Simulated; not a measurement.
# BK2F6, r2SCAN: a self-consistent calculation at fixed positions

Program: an electronic-structure code (development build), plane waves with its own PAW datasets. The cell is a known structure type with other elements put in, at an estimated volume. It was generated, and needn't be a real material.

## Input

Lengths are in Å, energies in eV and positions fractional. Keys for the starting density, mixing and convergence are left out.

```yaml
crystal:
  lattice:
    - [0.0, 3.989337, 3.989337]
    - [3.989337, 0.0, 3.989337]
    - [3.989337, 3.989337, 0.0]
  atoms:
    - { symbol: B, position: [0.0, 0.0, 0.0] }
    - { symbol: K, position: [0.25, 0.25, 0.25] }
    - { symbol: K, position: [0.75, 0.75, 0.75] }
    - { symbol: F, position: [0.7905, 0.2095, 0.2095] }
    - { symbol: F, position: [0.2095, 0.7905, 0.2095] }
    - { symbol: F, position: [0.2095, 0.7905, 0.7905] }
    - { symbol: F, position: [0.7905, 0.2095, 0.7905] }
    - { symbol: F, position: [0.2095, 0.2095, 0.7905] }
    - { symbol: F, position: [0.7905, 0.7905, 0.2095] }
kpoints:
  mp_grid: { grid: [4, 4, 4], shift: [0.0, 0.0, 0.0] }
magnetization:
  spin_polarized: false
scf:
  occupations: { method: fermi_dirac }
  lower_state_search: "off"
hamiltonian:
  pseudopotentials: { kind: paw }
  xc: r2scan
basis:
  ecutwfc: 500
```

## Result

- Free energy: -8104.6394 eV per cell, -900.5155 eV per atom (its zero depends on the PAW datasets)
- Energy extrapolated to zero smearing: -8104.5105 eV per cell
- Valence electrons: 63
- k-points at the start of the run: 8
- Spin: not polarised

Electrons near each atom are the smooth valence density's integral over a sphere (radii in Å: B 1.15, K 1.40, F 0.96). The spheres may overlap, only waves up to 11 Å⁻¹ are summed, and the values aren't ionic charges.

| Atom | Electrons |
|---|---|
| B 1 | 3.41 |
| K 2 | 7.83 |
| K 3 | 7.83 |
| F 4 | 6.69 |
| F 5 | 6.69 |
| F 6 | 6.69 |
| F 7 | 6.69 |
| F 8 | 6.69 |
| F 9 | 6.69 |

Long-wave Fourier components of the smooth valence density, as its integral over the cell times exp(-iG·r), in electrons:

| h k l | d, Å | Re | Im |
|---|---|---|---|
| 0 0 1 | 4.606 | 11.3 | 0.00 |
| 0 1 0 | 4.606 | 11.3 | 0.00 |
| 1 0 0 | 4.606 | 11.3 | 0.00 |
| 1 1 1 | 4.606 | 11.3 | 0.00 |
| 0 1 1 | 3.989 | 2.88 | 0.00 |
| 1 0 1 | 3.989 | 2.88 | 0.00 |
| 1 1 0 | 3.989 | 2.88 | 0.00 |
| 1 1 2 | 2.821 | 2.51 | 0.00 |
| 1 2 1 | 2.821 | 2.51 | 0.00 |
| 1 -1 0 | 2.821 | 2.51 | 0.00 |
| 2 1 1 | 2.821 | 2.51 | 0.00 |
| 0 1 -1 | 2.821 | 2.51 | 0.00 |
| 1 0 -1 | 2.821 | 2.51 | 0.00 |
| 0 1 2 | 2.406 | -1.19 | 0.00 |

This state isn't known to be the ground state.
